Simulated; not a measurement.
# SrSn2Ag2, PBE: a self-consistent calculation at fixed positions

Program: an electronic-structure code (development build), plane waves with its own PAW datasets. The cell matches entry 7209363 of the Crystallography Open Database, at 0.987 times its volume per atom.

## Input

Lengths are in Å, energies in eV and positions fractional. Keys for the starting density, mixing and convergence are left out.

```yaml
crystal:
  lattice:
    - [0.0, 4.649718, 0.0]
    - [4.649718, 0.0, 0.0]
    - [2.324859, 2.324859, -5.839527]
  atoms:
    - { symbol: Sr, position: [0.0, 0.0, 0.0] }
    - { symbol: Sn, position: [0.381, 0.381, 0.238] }
    - { symbol: Sn, position: [0.619, 0.619, 0.762] }
    - { symbol: Ag, position: [0.75, 0.25, 0.5] }
    - { symbol: Ag, position: [0.25, 0.75, 0.5] }
kpoints:
  mp_grid: { grid: [4, 4, 3], shift: [0.5, 0.5, 0.0] }
magnetization:
  spin_polarized: false
scf:
  occupations: { method: fermi_dirac }
  lower_state_search: "off"
hamiltonian:
  pseudopotentials: { kind: paw }
  xc: pbe
basis:
  ecutwfc: 420
```

## Result

- Free energy: -30775.5521 eV per cell, -6155.1104 eV per atom (its zero depends on the PAW datasets)
- Energy extrapolated to zero smearing: -30775.5214 eV per cell
- Valence electrons: 76
- k-points at the start of the run: 16
- Spin: not polarised

Electrons near each atom are the smooth valence density's integral over a sphere (radii in Å: Sr 1.40, Sn 1.40, Ag 1.40). The spheres may overlap, only waves up to 11 Å⁻¹ are summed, and the values aren't ionic charges.

| Atom | Electrons |
|---|---|
| Sr 1 | 7.99 |
| Sn 2 | 12.36 |
| Sn 3 | 12.36 |
| Ag 4 | 18.10 |
| Ag 5 | 18.10 |

Long-wave Fourier components of the smooth valence density, as its integral over the cell times exp(-iG·r), in electrons:

| h k l | d, Å | Re | Im |
|---|---|---|---|
| 0 0 1 | 5.840 | -24.2 | 0.00 |
| 0 1 0 | 4.320 | -8.93 | 0.00 |
| 0 1 1 | 4.320 | -8.92 | 0.00 |
| 1 0 0 | 4.320 | -8.93 | 0.00 |
| 1 0 1 | 4.320 | -8.92 | 0.00 |
| 1 1 1 | 3.288 | -4.28 | 0.00 |
| 1 -1 0 | 3.288 | -4.28 | 0.00 |
| 0 1 2 | 2.985 | 14.6 | 0.00 |
| 0 1 -1 | 2.985 | 14.6 | 0.00 |
| 1 0 2 | 2.985 | 14.6 | 0.00 |
| 1 0 -1 | 2.985 | 14.6 | 0.00 |
| 0 0 2 | 2.920 | 13.4 | 0.00 |
| 1 1 0 | 2.865 | 29.9 | 0.00 |
| 1 1 2 | 2.865 | 29.9 | 0.00 |

This state isn't known to be the ground state.
